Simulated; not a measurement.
# Pb4Yb8, PBE: a self-consistent calculation at fixed positions

Program: an electronic-structure code (development build), plane waves with its own PAW datasets. The cell is strained, with displaced atoms. It was generated, and needn't be a real material.

## Input

Lengths are in Å, energies in eV and positions fractional. Keys for the starting density, mixing and convergence are left out.

```yaml
crystal:
  lattice:
    - [7.440102, -0.008238, -0.00712]
    - [-0.005756, 5.200823, 0.00316]
    - [-0.009092, 0.005775, 9.505811]
  atoms:
    - { symbol: Pb, position: [0.275596, 0.234894, 0.118176] }
    - { symbol: Pb, position: [0.272555, 0.745261, 0.600992] }
    - { symbol: Pb, position: [0.753729, 0.272974, 0.405392] }
    - { symbol: Pb, position: [0.721776, 0.810055, 0.878815] }
    - { symbol: Yb, position: [0.749919, 0.199315, 0.07659] }
    - { symbol: Yb, position: [0.607426, 0.740724, 0.580528] }
    - { symbol: Yb, position: [0.31778, 0.301086, 0.395174] }
    - { symbol: Yb, position: [0.170908, 0.6967, 0.922519] }
    - { symbol: Yb, position: [0.998733, 0.22309, 0.675452] }
    - { symbol: Yb, position: [0.486797, 0.704039, 0.188456] }
    - { symbol: Yb, position: [0.486596, 0.332715, 0.805139] }
    - { symbol: Yb, position: [0.095557, 0.789128, 0.315345] }
kpoints:
  mp_grid: { grid: [3, 4, 2], shift: [0.0, 0.5, 0.0] }
magnetization:
  spin_polarized: false
scf:
  occupations: { method: fermi_dirac }
  lower_state_search: "off"
hamiltonian:
  pseudopotentials: { kind: paw }
  xc: pbe
basis:
  ecutwfc: 420
```

## Result

- Free energy: -157986.9684 eV per cell, -13165.5807 eV per atom (its zero depends on the PAW datasets)
- Energy extrapolated to zero smearing: -157986.6978 eV per cell
- Valence electrons: 248
- k-points at the start of the run: 12
- Spin: not polarised

Electrons near each atom are the smooth valence density's integral over a sphere (radii in Å: Pb 1.40, Yb 1.40). The spheres may overlap, only waves up to 11 Å⁻¹ are summed, and the values aren't ionic charges.

| Atom | Electrons |
|---|---|
| Pb 1 | 12.31 |
| Pb 2 | 12.40 |
| Pb 3 | 12.16 |
| Pb 4 | 12.26 |
| Yb 5 | 22.08 |
| Yb 6 | 22.26 |
| Yb 7 | 22.23 |
| Yb 8 | 22.03 |
| Yb 9 | 21.97 |
| Yb 10 | 22.11 |
| Yb 11 | 22.07 |
| Yb 12 | 22.07 |

Long-wave Fourier components of the smooth valence density, as its integral over the cell times exp(-iG·r), in electrons:

| h k l | d, Å | Re | Im |
|---|---|---|---|
| 0 0 1 | 9.506 | -2.97 | -2.44 |
| 1 0 0 | 7.440 | -25.4 | -19.6 |
| 1 0 -1 | 5.864 | 10.1 | 5.57 |
| 1 0 1 | 5.853 | -16.4 | 12.3 |
| 0 1 0 | 5.201 | -12.5 | 1.87 |
| 0 0 2 | 4.753 | -8.33 | -0.32 |
| 0 1 1 | 4.565 | 6.25 | -6.10 |
| 0 1 -1 | 4.560 | -2.48 | 4.88 |
| 1 -1 0 | 4.267 | 4.50 | 22.6 |
| 1 1 0 | 4.258 | 39.2 | 10.9 |
| 1 0 -2 | 4.009 | -25.7 | 2.29 |
| 1 0 2 | 4.002 | 27.6 | 24.5 |
| 1 -1 -1 | 3.896 | -11.8 | -14.7 |
| 1 -1 1 | 3.890 | -34.9 | 2.23 |

This state isn't known to be the ground state.
